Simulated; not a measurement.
# Cs2Au2Te2, r2SCAN: a self-consistent calculation at fixed positions

Program: an electronic-structure code (development build), plane waves with its own PAW datasets. The cell is strained, with displaced atoms. It was generated, and needn't be a real material.

## Input

Lengths are in Å, energies in eV and positions fractional. Keys for the starting density, mixing and convergence are left out.

```yaml
crystal:
  lattice:
    - [6.27117, -0.080826, -0.23915]
    - [-0.069323, 5.45098, 0.010472]
    - [-0.276153, 0.014098, 7.191584]
  atoms:
    - { symbol: Cs, position: [0.206716, 0.461499, 0.70555] }
    - { symbol: Cs, position: [0.758828, 0.51517, 0.293935] }
    - { symbol: Au, position: [0.979436, 0.023001, 0.998562] }
    - { symbol: Au, position: [0.499507, 0.013837, 0.00516] }
    - { symbol: Te, position: [0.239566, 0.024808, 0.292036] }
    - { symbol: Te, position: [0.754798, 0.996534, 0.662252] }
kpoints:
  mp_grid: { grid: [3, 4, 3], shift: [0.5, 0.5, 0.5] }
magnetization:
  spin_polarized: false
scf:
  occupations: { method: fermi_dirac }
  lower_state_search: "off"
hamiltonian:
  pseudopotentials: { kind: paw }
  xc: r2scan
basis:
  ecutwfc: 500
```

## Result

- Free energy: -51692.8435 eV per cell, -8615.4739 eV per atom (its zero depends on the PAW datasets)
- Energy extrapolated to zero smearing: -51692.8434 eV per cell
- Valence electrons: 88
- k-points at the start of the run: 18
- Spin: not polarised

Electrons near each atom are the smooth valence density's integral over a sphere (radii in Å: Cs 1.40, Au 1.40, Te 1.40). The spheres may overlap, only waves up to 11 Å⁻¹ are summed, and the values aren't ionic charges.

| Atom | Electrons |
|---|---|
| Cs 1 | 6.68 |
| Cs 2 | 6.68 |
| Au 3 | 17.87 |
| Au 4 | 17.73 |
| Te 5 | 14.14 |
| Te 6 | 14.09 |

Long-wave Fourier components of the smooth valence density, as the integral over the cell of the density times exp(-iG·r), in electrons:

| h k l | d, Å | Re | Im |
|---|---|---|---|
| 0 0 1 | 7.176 | 19.5 | -2.02 |
| 1 0 0 | 6.256 | 3.36 | 2.43 |
| 0 1 0 | 5.450 | 46.9 | -6.43 |
| 1 0 -1 | 4.905 | 11.7 | -2.80 |
| 1 0 1 | 4.547 | -13.6 | -0.16 |
| 0 1 1 | 4.345 | 22.5 | -4.33 |
| 0 1 -1 | 4.335 | 23.4 | -1.48 |
| 1 -1 0 | 4.162 | 2.75 | 2.92 |
| 1 1 0 | 4.058 | -3.94 | 0.49 |
| 1 -1 -1 | 3.685 | 26.4 | 1.05 |
| 1 1 -1 | 3.607 | 27.8 | -2.07 |
| 0 0 2 | 3.588 | 5.63 | -4.99 |
| 1 -1 1 | 3.521 | -28.0 | -1.96 |
| 1 1 1 | 3.462 | -24.9 | -1.49 |

This state isn't known to be the ground state.
